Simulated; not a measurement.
# Rb4SnGeAs4, r2SCAN: a self-consistent calculation at fixed positions

Program: an electronic-structure code (development build), plane waves with its own PAW datasets. The cell is a crystal's, with a point defect. It was generated, and needn't be a real material.

## Input

Lengths are in Å, energies in eV and positions fractional. Keys for the starting density, mixing and convergence are left out.

```yaml
crystal:
  lattice:
    - [0.087922, -0.180641, 6.817115]
    - [6.863073, -3.6946, 3.594031]
    - [6.799023, 3.739351, -3.417048]
  atoms:
    - { symbol: Rb, position: [0.366188, 0.003652, 0.686601] }
    - { symbol: Rb, position: [0.629772, 0.998715, 0.310137] }
    - { symbol: Rb, position: [0.17548, 0.705986, 0.018664] }
    - { symbol: Rb, position: [0.810438, 0.295051, 0.965131] }
    - { symbol: Sn, position: [0.261655, 0.502924, 0.494637] }
    - { symbol: Ge, position: [0.758957, 0.486479, 0.495527] }
    - { symbol: As, position: [0.285584, 0.813224, 0.399833] }
    - { symbol: As, position: [0.752041, 0.175546, 0.60983] }
    - { symbol: As, position: [0.179404, 0.418777, 0.791954] }
    - { symbol: As, position: [0.812966, 0.598758, 0.194934] }
kpoints:
  mp_grid: { grid: [4, 3, 3], shift: [0.0, 0.0, 0.0] }
magnetization:
  spin_polarized: false
scf:
  occupations: { method: gaussian, width: 0.0274 }
  lower_state_search: "off"
hamiltonian:
  pseudopotentials: { kind: paw }
  xc: r2scan
basis:
  ecutwfc: 500
```

## Result

- Free energy: -42916.0794 eV per cell, -4291.6079 eV per atom (its zero depends on the PAW datasets)
- Energy extrapolated to zero smearing: -42916.0794 eV per cell
- Valence electrons: 124
- k-points at the start of the run: 19
- Spin: not polarised

Electrons near each atom are the smooth valence density's integral over a sphere (radii in Å: Rb 1.40, Sn 1.40, Ge 1.40, As 1.40). The spheres may overlap, only waves up to 11 Å⁻¹ are summed, and the values aren't ionic charges.

| Atom | Electrons |
|---|---|
| Rb 1 | 7.47 |
| Rb 2 | 7.48 |
| Rb 3 | 7.49 |
| Rb 4 | 7.49 |
| Sn 5 | 12.24 |
| Ge 6 | 12.72 |
| As 7 | 14.01 |
| As 8 | 14.03 |
| As 9 | 13.99 |
| As 10 | 14.01 |

Long-wave Fourier components of the smooth valence density, as its integral over the cell times exp(-iG·r), in electrons:

| h k l | d, Å | Re | Im |
|---|---|---|---|
| 0 1 1 | 6.829 | 31.4 | 1.42 |
| 0 0 1 | 6.421 | -29.3 | 0.91 |
| 0 1 0 | 6.381 | -25.7 | 0.74 |
| 1 1 0 | 6.158 | 3.13 | -1.47 |
| 1 0 -1 | 6.031 | 0.47 | -1.98 |
| 1 1 -1 | 5.099 | -0.67 | 0.75 |
| 1 0 0 | 4.835 | 4.22 | 1.52 |
| 1 2 0 | 4.114 | 24.0 | -2.32 |
| 1 0 -2 | 4.058 | -25.2 | 3.13 |
| 1 1 1 | 3.990 | -23.2 | 4.56 |
| 1 -1 -1 | 3.903 | 30.9 | -0.93 |
| 0 1 2 | 3.868 | -22.1 | -0.95 |
| 0 2 1 | 3.842 | -27.9 | -0.44 |
| 1 2 1 | 3.831 | 4.83 | -1.41 |

This state isn't known to be the ground state.
